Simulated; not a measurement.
# PdRb2Cl6, PBE with spin-orbit coupling: a self-consistent calculation at fixed positions

Program: an electronic-structure code (development build), plane waves with its own PAW datasets. The cell is strained, with displaced atoms. It was generated, and needn't be a real material.

## Input

Lengths are in Å, energies in eV and positions fractional. Keys for the starting density, mixing and convergence are left out.

```yaml
crystal:
  lattice:
    - [-0.225884, 4.692125, 5.192159]
    - [4.750176, -0.103962, 5.070237]
    - [4.851518, 4.671546, -0.205305]
  atoms:
    - { symbol: Pd, position: [0.999806, 0.001881, 0.006996] }
    - { symbol: Rb, position: [0.240409, 0.252408, 0.250099] }
    - { symbol: Rb, position: [0.753519, 0.762418, 0.745083] }
    - { symbol: Cl, position: [0.759466, 0.24025, 0.244653] }
    - { symbol: Cl, position: [0.237362, 0.754787, 0.243926] }
    - { symbol: Cl, position: [0.243415, 0.752328, 0.761146] }
    - { symbol: Cl, position: [0.763088, 0.240681, 0.761069] }
    - { symbol: Cl, position: [0.253173, 0.227859, 0.761621] }
    - { symbol: Cl, position: [0.765798, 0.751174, 0.241627] }
kpoints:
  mp_grid: { grid: [3, 3, 3], shift: [0.0, 0.0, 0.5] }
magnetization:
  noncollinear: true
  spin_orbit: true
scf:
  occupations: { method: fermi_dirac, width: 0.031 }
hamiltonian:
  pseudopotentials: { kind: paw_fr }
  xc: pbe
basis:
  ecutwfc: 420
```

## Result

- Free energy: -19997.8657 eV per cell, -2221.9851 eV per atom (its zero depends on the PAW datasets)
- Energy extrapolated to zero smearing: -19997.8657 eV per cell
- Valence electrons: 78
- k-points at the start of the run: 14
- Spin: spinor wavefunctions, with every site's spin moment under 0.01 μB

Electrons near each atom are the smooth valence density's integral over a sphere (radii in Å: Pd 1.40, Rb 1.40, Cl 1.28). The spheres may overlap, only waves up to 11 Å⁻¹ are summed, and the values aren't ionic charges.

| Atom | Electrons |
|---|---|
| Pd 1 | 17.33 |
| Rb 2 | 7.45 |
| Rb 3 | 7.45 |
| Cl 4 | 6.18 |
| Cl 5 | 6.24 |
| Cl 6 | 6.14 |
| Cl 7 | 6.22 |
| Cl 8 | 6.12 |
| Cl 9 | 6.12 |

Long-wave Fourier components of the smooth valence density, as the integral over the cell of the density times exp(-iG·r), in electrons:

| h k l | d, Å | Re | Im |
|---|---|---|---|
| 1 0 0 | 5.848 | 18.3 | -0.01 |
| 0 0 1 | 5.807 | 17.4 | -0.70 |
| 0 1 0 | 5.676 | 17.8 | -0.11 |
| 1 1 1 | 5.512 | 16.7 | -0.81 |
| 1 1 0 | 5.225 | 13.2 | 0.44 |
| 0 1 1 | 4.905 | 12.8 | 0.10 |
| 1 0 1 | 4.732 | 12.7 | -1.91 |
| 1 0 -1 | 3.698 | 14.6 | 1.12 |
| 0 1 -1 | 3.539 | 14.2 | -0.76 |
| 2 1 1 | 3.476 | 14.1 | -0.15 |
| 1 2 1 | 3.466 | 14.0 | -2.01 |
| 1 -1 0 | 3.452 | 13.9 | 0.19 |
| 1 1 2 | 3.361 | 13.7 | -0.98 |
| 1 1 -1 | 3.168 | 12.0 | 0.37 |

This state isn't known to be the ground state.
